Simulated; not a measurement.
# Rb2Hg2F6, PBE: a self-consistent calculation at fixed positions

Program: an electronic-structure code (development build), plane waves with its own PAW datasets. The cell is strained, with displaced atoms. It was generated, and needn't be a real material.

## Input

Lengths are in Å, energies in eV and positions fractional. Keys for the starting density, mixing and convergence are left out.

```yaml
crystal:
  lattice:
    - [8.921674, -0.025911, -0.000709]
    - [-0.012955, 4.501764, 0.00506]
    - [-0.000355, 0.00506, 4.466281]
  atoms:
    - { symbol: Rb, position: [0.997316, 0.004809, 0.998973] }
    - { symbol: Rb, position: [0.495776, 0.005245, 0.003391] }
    - { symbol: Hg, position: [0.25628, 0.503461, 0.503329] }
    - { symbol: Hg, position: [0.75202, 0.497398, 0.500819] }
    - { symbol: F, position: [0.004082, 0.498308, 0.499123] }
    - { symbol: F, position: [0.498796, 0.505294, 0.498474] }
    - { symbol: F, position: [0.248718, 0.006967, 0.498059] }
    - { symbol: F, position: [0.749405, 0.003478, 0.492998] }
    - { symbol: F, position: [0.249213, 0.504471, 0.999093] }
    - { symbol: F, position: [0.751782, 0.503422, 0.997669] }
kpoints:
  mp_grid: { grid: [2, 4, 4], shift: [0.5, 0.0, 0.0] }
magnetization:
  spin_polarized: false
scf:
  occupations: { method: fermi_dirac }
  lower_state_search: "off"
hamiltonian:
  pseudopotentials: { kind: paw }
  xc: pbe
basis:
  ecutwfc: 420
```

## Result

- Free energy: -39014.4078 eV per cell, -3901.4408 eV per atom (its zero depends on the PAW datasets)
- Energy extrapolated to zero smearing: -39014.4063 eV per cell
- Valence electrons: 100
- k-points at the start of the run: 16
- Spin: not polarised

Electrons near each atom are the smooth valence density's integral over a sphere (radii in Å: Rb 1.40, Hg 1.40, F 0.96). The spheres may overlap, only waves up to 11 Å⁻¹ are summed, and the values aren't ionic charges.

| Atom | Electrons |
|---|---|
| Rb 1 | 7.44 |
| Rb 2 | 7.44 |
| Hg 3 | 18.54 |
| Hg 4 | 18.50 |
| F 5 | 6.67 |
| F 6 | 6.69 |
| F 7 | 6.68 |
| F 8 | 6.68 |
| F 9 | 6.68 |
| F 10 | 6.68 |

Long-wave Fourier components of the smooth valence density, as the integral over the cell of the density times exp(-iG·r), in electrons:

| h k l | d, Å | Re | Im |
|---|---|---|---|
| 1 0 0 | 8.922 | -0.34 | -0.31 |
| 0 1 0 | 4.502 | -32.2 | -0.25 |
| 0 0 1 | 4.466 | -32.2 | -0.01 |
| 2 0 0 | 4.461 | -32.1 | 1.86 |
| 1 -1 0 | 4.028 | -0.15 | 0.42 |
| 1 1 0 | 4.010 | 0.80 | -0.13 |
| 1 0 -1 | 3.994 | 0.10 | -0.03 |
| 1 0 1 | 3.994 | 0.85 | 0.32 |
| 2 -1 0 | 3.178 | 23.6 | -0.83 |
| 0 1 1 | 3.174 | 23.6 | -0.58 |
| 0 1 -1 | 3.167 | 23.6 | 0.92 |
| 2 1 0 | 3.159 | 23.5 | -1.10 |
| 2 0 -1 | 3.156 | 23.5 | -0.27 |
| 2 0 1 | 3.156 | 23.4 | -0.84 |

This state isn't known to be the ground state.
